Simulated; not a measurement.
# Yb2Si2, PBE0: a self-consistent calculation at fixed positions

Program: an electronic-structure code (development build), plane waves with its own PAW datasets. The cell is a known structure type with other elements put in, then strained and with its atoms displaced. It was generated, and needn't be a real material.

## Input

Lengths are in Å, energies in eV and positions fractional. Keys for the starting density, mixing and convergence are left out.

```yaml
crystal:
  lattice:
    - [4.230434, 0.008316, -0.000689]
    - [2.104946, -5.238352, -0.026779]
    - [0.000621, -0.019309, -3.840976]
  atoms:
    - { symbol: Yb, position: [0.139379, 0.71736, 0.748304], spin: 1.0 }
    - { symbol: Yb, position: [0.85947, 0.282333, 0.250558], spin: 1.0 }
    - { symbol: Si, position: [0.436159, 0.144847, 0.748125], spin: 0.0 }
    - { symbol: Si, position: [0.567553, 0.870453, 0.24453], spin: 0.0 }
kpoints:
  mp_grid: { grid: [5, 4, 5], shift: [0, 0, 0] }
magnetization:
  spin_polarized: true
scf:
  occupations: { method: fermi_dirac }
hamiltonian:
  pseudopotentials: { kind: paw }
  xc: pbe0
basis:
  ecutwfc: 420
```

## Result

- Free energy: -28858.3186 eV per cell, -7214.5797 eV per atom (its zero depends on the PAW datasets)
- Energy extrapolated to zero smearing: -28858.3123 eV per cell
- Valence electrons: 56
- k-points at the start of the run: 51
- Spin: collinear, with every site's spin moment under 0.01 μB

Electrons near each atom are the smooth valence density's integral over a sphere (radii in Å: Yb 1.40, Si 1.40). The spheres may overlap, only waves up to 11 Å⁻¹ are summed, and the values aren't ionic charges.

| Atom | Electrons |
|---|---|
| Yb 1 | 22.20 |
| Yb 2 | 22.21 |
| Si 3 | 3.54 |
| Si 4 | 3.53 |

Long-wave Fourier components of the smooth valence density, as its integral over the cell times exp(-iG·r), in electrons:

| h k l | d, Å | Re | Im |
|---|---|---|---|
| 0 1 0 | 5.242 | -4.82 | -0.19 |
| 1 0 0 | 3.929 | 20.6 | 0.14 |
| 1 1 0 | 3.918 | 20.1 | 0.32 |
| 0 0 1 | 3.841 | -0.22 | 0.00 |
| 0 1 1 | 3.113 | -31.0 | -0.21 |
| 0 1 -1 | 3.083 | 31.0 | 0.06 |
| 1 0 -1 | 2.751 | -25.0 | 0.02 |
| 1 1 1 | 2.748 | -25.4 | -0.17 |
| 1 0 1 | 2.742 | 24.6 | 0.18 |
| 1 1 -1 | 2.737 | 25.0 | -0.04 |
| 1 -1 0 | 2.700 | -27.8 | -0.09 |
| 1 2 0 | 2.689 | -27.9 | -0.11 |
| 0 2 0 | 2.621 | -28.2 | -0.02 |
| 1 -1 -1 | 2.216 | -12.6 | 0.01 |

This state isn't known to be the ground state.
